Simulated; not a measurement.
# WCl6, PBE: a self-consistent calculation at fixed positions

Program: an electronic-structure code (development build), plane waves with its own PAW datasets. The cell is a slab in vacuum. It was generated, and needn't be a real material.

## Input

Lengths are in Å, energies in eV and positions fractional. Keys for the starting density, mixing and convergence are left out.

```yaml
crystal:
  lattice:
    - [6.241177, 0.0, 0.0]
    - [3.054646, 5.656876, 0.0]
    - [0.0, 0.0, 19.31584781]
  atoms:
    - { symbol: W, position: [0.141387, 0.168039, 0.50392272] }
    - { symbol: Cl, position: [0.890021, 0.464755, 0.55859524] }
    - { symbol: Cl, position: [0.374547, 0.354284, 0.48675021] }
    - { symbol: Cl, position: [0.971703, 0.287597, 0.40429882] }
    - { symbol: Cl, position: [0.442728, 0.865745, 0.45257407] }
    - { symbol: Cl, position: [0.974833, 0.926823, 0.52807259] }
    - { symbol: Cl, position: [0.38444, 0.043336, 0.59570118] }
kpoints:
  mp_grid: { grid: [4, 3, 1], shift: [0.0, 0.0, 0.0] }
magnetization:
  spin_polarized: false
scf:
  occupations: { method: fermi_dirac }
hamiltonian:
  pseudopotentials: { kind: paw }
  xc: pbe
basis:
  ecutwfc: 420
```

## Result

- Free energy: -16866.5623 eV per cell, -2409.5089 eV per atom (its zero depends on the PAW datasets)
- Energy extrapolated to zero smearing: -16866.5620 eV per cell
- Valence electrons: 56
- k-points at the start of the run: 7
- Spin: not polarised

Electrons near each atom are the smooth valence density's integral over a sphere (radii in Å: W 1.40, Cl 1.28). The spheres may overlap, only waves up to 11 Å⁻¹ are summed, and the values aren't ionic charges.

| Atom | Electrons |
|---|---|
| W 1 | 13.11 |
| Cl 2 | 6.40 |
| Cl 3 | 6.28 |
| Cl 4 | 6.33 |
| Cl 5 | 6.34 |
| Cl 6 | 6.24 |
| Cl 7 | 6.33 |

Long-wave Fourier components of the smooth valence density, as its integral over the cell times exp(-iG·r), in electrons:

| h k l | d, Å | Re | Im |
|---|---|---|---|
| 0 0 1 | 19.316 | -51.7 | 1.43 |
| 0 0 2 | 9.658 | 40.4 | -2.52 |
| 0 0 3 | 6.439 | -26.4 | 3.05 |
| 0 1 0 | 5.657 | 9.64 | -15.8 |
| 1 0 0 | 5.492 | 8.80 | -13.0 |
| 1 1 0 | 5.438 | -11.0 | -19.1 |
| 0 1 1 | 5.429 | -9.97 | 16.5 |
| 0 1 -1 | 5.429 | -7.79 | 12.4 |
| 1 0 1 | 5.282 | -7.77 | 11.6 |
| 1 0 -1 | 5.282 | -8.85 | 13.4 |
| 1 1 1 | 5.234 | 8.12 | 14.4 |
| 1 1 -1 | 5.234 | 11.2 | 19.4 |
| 0 1 2 | 4.881 | 8.43 | -14.0 |
| 0 1 -2 | 4.881 | 5.44 | -8.06 |

This state isn't known to be the ground state.
